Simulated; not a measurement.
# Y6NiGe2, r2SCAN: a self-consistent calculation at fixed positions

Program: an electronic-structure code (development build), plane waves with its own PAW datasets. The cell is a known structure type with other elements put in, then strained and with its atoms displaced. It was generated, and needn't be a real material.

## Input

Lengths are in Å, energies in eV and positions fractional. Keys for the starting density, mixing and convergence are left out.

```yaml
crystal:
  lattice:
    - [8.022072, -0.008299, -0.005155]
    - [-4.018223, 7.02612, 0.019588]
    - [-0.00265, 0.010095, 4.092239]
  atoms:
    - { symbol: "Y", position: [0.232837, 0.994368, 0.003922] }
    - { symbol: "Y", position: [0.764386, 0.760378, 0.998287] }
    - { symbol: "Y", position: [0.010302, 0.254917, 0.002392] }
    - { symbol: "Y", position: [0.601646, 9.0e-05, 0.49994] }
    - { symbol: "Y", position: [0.383202, 0.406165, 0.48971] }
    - { symbol: "Y", position: [0.022628, 0.607836, 0.503526] }
    - { symbol: Ni, position: [0.010262, 0.010258, 0.502725] }
    - { symbol: Ge, position: [0.325258, 0.677619, 0.002805] }
    - { symbol: Ge, position: [0.666788, 0.332116, 0.994288] }
kpoints:
  mp_grid: { grid: [3, 3, 5], shift: [0.0, 0.0, 0.0] }
magnetization:
  spin_polarized: false
scf:
  occupations: { method: cold, width: 0.0144 }
  lower_state_search: "off"
hamiltonian:
  pseudopotentials: { kind: paw }
  xc: r2scan
basis:
  ecutwfc: 500
```

## Result

- Free energy: -37613.9247 eV per cell, -4179.3250 eV per atom (its zero depends on the PAW datasets)
- Energy extrapolated to zero smearing: -37613.9247 eV per cell
- Valence electrons: 112
- k-points at the start of the run: 23
- Spin: not polarised

Electrons near each atom are the smooth valence density's integral over a sphere (radii in Å: Y 1.40, Ni 1.38, Ge 1.40). The spheres may overlap, only waves up to 11 Å⁻¹ are summed, and the values aren't ionic charges.

| Atom | Electrons |
|---|---|
| Y 1 | 8.94 |
| Y 2 | 8.87 |
| Y 3 | 8.92 |
| Y 4 | 8.80 |
| Y 5 | 8.81 |
| Y 6 | 8.82 |
| Ni 7 | 17.66 |
| Ge 8 | 13.02 |
| Ge 9 | 12.88 |

Long-wave Fourier components of the smooth valence density, as its integral over the cell times exp(-iG·r), in electrons:

| h k l | d, Å | Re | Im |
|---|---|---|---|
| 0 1 0 | 7.022 | 8.90 | 0.23 |
| 1 -1 0 | 6.972 | 6.73 | 1.11 |
| 1 0 0 | 6.960 | 10.7 | -4.03 |
| 0 0 1 | 4.092 | 7.30 | -0.03 |
| 1 -2 0 | 4.047 | 22.0 | 2.69 |
| 1 1 0 | 4.040 | 22.8 | 1.13 |
| 2 -1 0 | 4.011 | 23.6 | -1.24 |
| 0 1 1 | 3.543 | -14.4 | 1.25 |
| 1 -1 -1 | 3.535 | -16.0 | -1.94 |
| 1 0 1 | 3.530 | -15.0 | 2.09 |
| 0 1 -1 | 3.528 | -14.5 | 0.80 |
| 1 0 -1 | 3.526 | -13.1 | 1.14 |
| 1 -1 1 | 3.524 | -14.9 | -2.51 |
| 0 2 0 | 3.511 | 6.21 | 0.16 |

This state isn't known to be the ground state.
